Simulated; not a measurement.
# Ge6Al6Nd3, RPBE: a self-consistent calculation at fixed positions

Program: an electronic-structure code (development build), plane waves with its own PAW datasets. The cell is a slab in vacuum. It was generated, and needn't be a real material.

## Input

Lengths are in Å, energies in eV and positions fractional. Keys for the starting density, mixing and convergence are left out.

```yaml
crystal:
  lattice:
    - [4.237212, 0.0, 0.0]
    - [0.038873, -6.806427, 0.0]
    - [0.0, 0.0, 27.11662141]
  atoms:
    - { symbol: Ge, position: [0.803155, 0.225977, 0.41352106] }
    - { symbol: Ge, position: [0.242881, 0.284592, 0.53590036] }
    - { symbol: Ge, position: [0.753985, 0.282067, 0.68653912] }
    - { symbol: Ge, position: [0.821983, 0.744058, 0.31849217] }
    - { symbol: Ge, position: [0.27373, 0.705659, 0.45959019] }
    - { symbol: Ge, position: [0.734489, 0.738645, 0.58809951] }
    - { symbol: Al, position: [0.718163, 0.701284, 0.40394448] }
    - { symbol: Al, position: [0.247159, 0.646405, 0.54204087] }
    - { symbol: Al, position: [0.771574, 0.647318, 0.66921195] }
    - { symbol: Al, position: [0.777598, 0.333215, 0.31346088] }
    - { symbol: Al, position: [0.236228, 0.371523, 0.44451731] }
    - { symbol: Al, position: [0.753216, 0.364759, 0.5799547] }
    - { symbol: Nd, position: [0.24506, 0.0141, 0.35417531] }
    - { symbol: Nd, position: [0.705868, 0.014747, 0.48958998] }
    - { symbol: Nd, position: [0.205366, 0.034227, 0.63182258] }
kpoints:
  mp_grid: { grid: [4, 3, 1], shift: [0.0, 0.0, 0.0] }
magnetization:
  spin_polarized: false
scf:
  occupations: { method: fermi_dirac }
  lower_state_search: "off"
hamiltonian:
  pseudopotentials: { kind: paw }
  xc: rpbe
efield:
  axis: 3
  dipole_correction: true
basis:
  ecutwfc: 420
```

## Result

- Free energy: -51064.6503 eV per cell, -3404.3100 eV per atom (its zero depends on the PAW datasets)
- Energy extrapolated to zero smearing: -51063.7138 eV per cell
- Valence electrons: 144
- k-points at the start of the run: 7
- Spin: not polarised

Electrons near each atom are the smooth valence density's integral over a sphere (radii in Å: Ge 1.40, Al 1.40, Nd 1.40). The spheres may overlap, only waves up to 11 Å⁻¹ are summed, and the values aren't ionic charges.

| Atom | Electrons |
|---|---|
| Ge 1 | 13.31 |
| Ge 2 | 13.25 |
| Ge 3 | 12.71 |
| Ge 4 | 12.92 |
| Ge 5 | 13.36 |
| Ge 6 | 13.25 |
| Al 7 | 2.10 |
| Al 8 | 2.32 |
| Al 9 | 2.00 |
| Al 10 | 1.69 |
| Al 11 | 2.32 |
| Al 12 | 2.13 |
| Nd 13 | 11.58 |
| Nd 14 | 11.66 |
| Nd 15 | 11.51 |

Long-wave Fourier components of the smooth valence density, as its integral over the cell times exp(-iG·r), in electrons:

| h k l | d, Å | Re | Im |
|---|---|---|---|
| 0 0 1 | 27.117 | -107 | -2.41 |
| 0 0 2 | 13.558 | 30.5 | 2.77 |
| 0 0 3 | 9.039 | 18.6 | -1.22 |
| 0 1 0 | 6.806 | 19.1 | -3.98 |
| 0 0 4 | 6.779 | -15.0 | -0.05 |
| 0 1 1 | 6.602 | 0.23 | -2.44 |
| 0 1 -1 | 6.602 | -29.0 | 7.63 |
| 0 1 2 | 6.083 | -4.72 | 5.05 |
| 0 1 -2 | 6.083 | 10.2 | -5.79 |
| 0 1 3 | 5.437 | -5.36 | -1.52 |
| 0 1 -3 | 5.437 | 23.0 | 1.98 |
| 0 0 5 | 5.423 | -10.1 | -1.24 |
| 0 1 4 | 4.803 | 9.91 | -2.80 |
| 0 1 -4 | 4.803 | -33.5 | -0.89 |

This state isn't known to be the ground state.
